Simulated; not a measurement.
# CoRb2F6, r2SCAN: a self-consistent calculation at fixed positions

Program: an electronic-structure code (development build), plane waves with its own PAW datasets. The cell is a known structure type with other elements put in, at an estimated volume. It was generated, and needn't be a real material.

## Input

Lengths are in Å, energies in eV and positions fractional. Keys for the starting density, mixing and convergence are left out.

```yaml
crystal:
  lattice:
    - [0.0, 4.316045, 4.316045]
    - [4.316045, 0.0, 4.316045]
    - [4.316045, 4.316045, 0.0]
  atoms:
    - { symbol: Co, position: [0.0, 0.0, 0.0], spin: 3.0 }
    - { symbol: Rb, position: [0.25, 0.25, 0.25] }
    - { symbol: Rb, position: [0.75, 0.75, 0.75] }
    - { symbol: F, position: [0.798, 0.202, 0.202] }
    - { symbol: F, position: [0.202, 0.798, 0.202] }
    - { symbol: F, position: [0.202, 0.798, 0.798] }
    - { symbol: F, position: [0.798, 0.202, 0.798] }
    - { symbol: F, position: [0.202, 0.202, 0.798] }
    - { symbol: F, position: [0.798, 0.798, 0.202] }
kpoints:
  mp_grid: { grid: [4, 4, 4], shift: [0.0, 0.0, 0.0] }
magnetization:
  spin_polarized: true
scf:
  occupations: { method: methfessel_paxton, width: 0.0343 }
hamiltonian:
  pseudopotentials: { kind: paw }
  xc: r2scan
basis:
  ecutwfc: 500
```

## Result

- Free energy: -16551.6267 eV per cell, -1839.0696 eV per atom (its zero depends on the PAW datasets)
- Energy extrapolated to zero smearing: -16551.6267 eV per cell
- Valence electrons: 77
- k-points at the start of the run: 36 (the crystal's symmetry wasn't imposed)
- Spin: collinear
- Total spin moment of the cell: about 1.0 μB

Electrons near each atom are the smooth valence density's integral over a sphere (radii in Å: Co 1.39, Rb 1.40, F 0.96). The spheres may overlap, only waves up to 11 Å⁻¹ are summed, and the values aren't ionic charges. The spin moments are the program's own, from other spheres that don't overlap.

| Atom | Electrons | Spin moment, μB |
|---|---|---|
| Co 1 | 19.71 | 0.80 |
| Rb 2 | 7.46 | 0.00 |
| Rb 3 | 7.46 | 0.00 |
| F 4 | 6.75 | 0.02 |
| F 5 | 6.75 | 0.02 |
| F 6 | 6.75 | 0.02 |
| F 7 | 6.75 | 0.02 |
| F 8 | 6.75 | 0.02 |
| F 9 | 6.75 | 0.02 |

Long-wave Fourier components of the smooth valence density, as its integral over the cell times exp(-iG·r), in electrons:

| h k l | d, Å | Re | Im |
|---|---|---|---|
| 0 0 1 | 4.984 | 26.2 | 0.00 |
| 0 1 0 | 4.984 | 26.2 | 0.00 |
| 1 0 0 | 4.984 | 26.2 | 0.00 |
| 1 1 1 | 4.984 | 26.2 | 0.00 |
| 0 1 1 | 4.316 | 17.0 | 0.00 |
| 1 0 1 | 4.316 | 17.0 | 0.00 |
| 1 1 0 | 4.316 | 17.0 | 0.00 |
| 0 1 -1 | 3.052 | 13.7 | 0.00 |
| 1 0 -1 | 3.052 | 13.6 | 0.00 |
| 1 1 2 | 3.052 | 13.6 | 0.00 |
| 1 2 1 | 3.052 | 13.7 | 0.00 |
| 1 -1 0 | 3.052 | 13.7 | 0.00 |
| 2 1 1 | 3.052 | 13.6 | 0.00 |
| 0 1 2 | 2.603 | 9.34 | 0.00 |

This state isn't known to be the ground state.
